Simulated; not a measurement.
# Co4N2, PBE +U with spin-orbit coupling: a self-consistent calculation at fixed positions

Program: an electronic-structure code (development build), plane waves with its own PAW datasets. The cell is a known structure type with other elements put in, at an estimated volume. It was generated, and needn't be a real material.

## Input

Lengths are in Å, energies in eV and positions fractional. Keys for the starting density, mixing and convergence are left out.

```yaml
crystal:
  lattice:
    - [0.0, 3.804751, 0.0]
    - [3.804751, 0.0, 0.0]
    - [1.902376, 1.902376, -3.623573]
  atoms:
    - { symbol: Co, position: [0.258, 0.258, 0.484], spin: 3, spin_axis: [0.42152, 0.42152, -0.8029] }
    - { symbol: Co, position: [0.008, 0.508, 0.984], spin: 3, spin_axis: [0.42152, 0.42152, -0.8029] }
    - { symbol: Co, position: [0.492, 0.992, 0.016], spin: 3, spin_axis: [0.42152, 0.42152, -0.8029] }
    - { symbol: Co, position: [0.742, 0.742, 0.516], spin: 3, spin_axis: [0.42152, 0.42152, -0.8029] }
    - { symbol: "N", position: [0.0, 0.0, 0.0] }
    - { symbol: "N", position: [0.75, 0.25, 0.5] }
kpoints:
  mp_grid: { grid: [5, 5, 5], shift: [0.0, 0.0, 0.0] }
magnetization:
  noncollinear: true
  spin_orbit: true
scf:
  occupations: { method: fermi_dirac }
hamiltonian:
  pseudopotentials: { kind: paw_fr }
  xc: pbe
  hubbard:
    projectors: all-electron-ortho-atomic
    sites: [{ species: Co, l: d, u: 3.26, j: 0.94 }]
basis:
  ecutwfc: 420
```

## Result

- Free energy: -21265.7613 eV per cell, -3544.2935 eV per atom (its zero depends on the PAW datasets)
- Energy extrapolated to zero smearing: -21265.7211 eV per cell
- Valence electrons: 78
- k-points at the start of the run: 125 (the crystal's symmetry wasn't imposed)
- Spin: spinor wavefunctions
- Total spin moment of the cell: about (0.0, 0.0, 0.6) μB

Electrons near each atom are the smooth valence density's integral over a sphere (radii in Å: Co 1.39, N 1.02). The spheres may overlap, only waves up to 11 Å⁻¹ are summed, and the values aren't ionic charges. The spin moments are the program's own, under a smooth weight round each atom that overlaps its neighbours', so an atom can show some of a neighbour's spin and they needn't add up to the total.

| Atom | Electrons | Spin moment (x, y, z), μB |
|---|---|---|
| Co 1 | 17.70 | -0.01, -0.01, -0.78 |
| Co 2 | 17.65 | 0.01, 0.01, 1.06 |
| Co 3 | 17.65 | 0.01, 0.01, 1.06 |
| Co 4 | 17.70 | -0.01, -0.01, -0.78 |
| N 5 | 5.23 | 0.00, 0.00, 0.09 |
| N 6 | 5.22 | 0.00, 0.00, 0.00 |

Eigenvalues of the Hubbard occupation matrices (spin and orbital together):

- Co 1 3d: 0.30 0.52 0.66 0.79 0.87 0.90 0.92 0.92 0.94 0.97
- Co 2 3d: 0.24 0.37 0.70 0.84 0.86 0.89 0.93 0.94 0.97 0.98
- Co 3 3d: 0.24 0.37 0.70 0.84 0.86 0.89 0.93 0.94 0.97 0.98
- Co 4 3d: 0.30 0.52 0.66 0.79 0.87 0.90 0.92 0.92 0.94 0.97

Long-wave Fourier components of the smooth valence density, as its integral over the cell times exp(-iG·r), in electrons:

| h k l | d, Å | Re | Im |
|---|---|---|---|
| 0 1 1 | 3.369 | 2.27 | 2.23 |
| 1 0 1 | 3.369 | 2.27 | -2.23 |
| 0 1 0 | 3.369 | 2.27 | -2.23 |
| 1 0 0 | 3.369 | 2.27 | 2.23 |
| 1 -1 0 | 2.690 | 0.04 | 0.00 |
| 1 1 1 | 2.690 | 0.04 | 0.00 |
| 1 1 2 | 2.160 | -35.9 | 0.00 |
| 1 -1 1 | 2.160 | -35.9 | 0.00 |
| 1 -1 -1 | 2.160 | -35.9 | 0.00 |
| 1 1 0 | 2.160 | -35.9 | 0.00 |
| 0 1 2 | 2.039 | 5.03 | -5.00 |
| 1 0 2 | 2.039 | 5.03 | 5.00 |
| 0 1 -1 | 2.039 | 5.03 | 5.00 |
| 1 0 -1 | 2.039 | 5.03 | -5.00 |

This state isn't known to be the ground state.
